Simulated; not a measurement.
# PbSr3O, a composed functional: a self-consistent calculation at fixed positions

Program: an electronic-structure code (development build), plane waves with its own PAW datasets. The cell is strained, with displaced atoms. It was generated, and needn't be a real material.

## Input

Lengths are in Å, energies in eV and positions fractional. Keys for the starting density, mixing and convergence are left out.

```yaml
crystal:
  lattice:
    - [5.26309, 0.047148, -0.032483]
    - [0.047148, 4.884584, -0.18328]
    - [-0.032483, -0.18328, 4.89167]
  atoms:
    - { symbol: Pb, position: [0.499346, 0.466554, 0.502445] }
    - { symbol: Sr, position: [0.490052, 0.980351, 0.00634] }
    - { symbol: Sr, position: [0.005894, 0.516259, 0.004663] }
    - { symbol: Sr, position: [0.009607, 0.986192, 0.503979] }
    - { symbol: O, position: [0.005832, 0.986904, 0.002309] }
kpoints:
  mp_grid: { grid: [2, 2, 2], shift: [0, 0, 0] }
magnetization:
  spin_polarized: false
scf:
  occupations: { method: fermi_dirac }
hamiltonian:
  pseudopotentials: { kind: paw }
  xc: { exchange: pbe, correlation: pbe, exx: { coeff: 0.289 } }
basis:
  ecutwfc: 420
```

## Result

The hybrid ran on the mesh above. Its free energy and density were then corrected to a 4×4×4 mesh, by adding the change that a PBE run showed between the two meshes.

- Free energy: -23119.6869 eV per cell, -4623.9374 eV per atom (its zero depends on the PAW datasets)
- Valence electrons: 50
- k-points at the start of the run: 8
- Spin: not polarised

Electrons near each atom are the smooth valence density's integral over a sphere (radii in Å: Pb 1.40, Sr 1.40, O 0.95). The spheres may overlap, only waves up to 11 Å⁻¹ are summed, and the values aren't ionic charges.

| Atom | Electrons |
|---|---|
| Pb 1 | 12.23 |
| Sr 2 | 8.08 |
| Sr 3 | 8.16 |
| Sr 4 | 8.13 |
| O 5 | 5.73 |

Long-wave Fourier components of the smooth valence density, as the integral over the cell of the density times exp(-iG·r), in electrons:

| h k l | d, Å | Re | Im |
|---|---|---|---|
| 1 0 0 | 5.262 | 1.54 | -1.44 |
| 0 0 1 | 4.881 | 1.53 | -0.23 |
| 0 1 0 | 4.874 | 1.71 | 0.36 |
| 1 1 0 | 3.608 | 8.44 | 2.05 |
| 1 0 -1 | 3.600 | 8.54 | -0.38 |
| 0 1 -1 | 3.585 | 8.20 | 3.18 |
| 1 0 1 | 3.558 | 8.42 | -0.37 |
| 1 -1 0 | 3.544 | 8.12 | -3.26 |
| 0 1 1 | 3.327 | 7.87 | 2.76 |
| 1 1 -1 | 2.994 | -16.3 | -2.18 |
| 1 -1 1 | 2.933 | -16.0 | 2.04 |
| 1 1 1 | 2.817 | -15.1 | -1.18 |
| 1 -1 -1 | 2.807 | -15.1 | 1.08 |
| 2 0 0 | 2.631 | 22.3 | -0.53 |

This state isn't known to be the ground state.
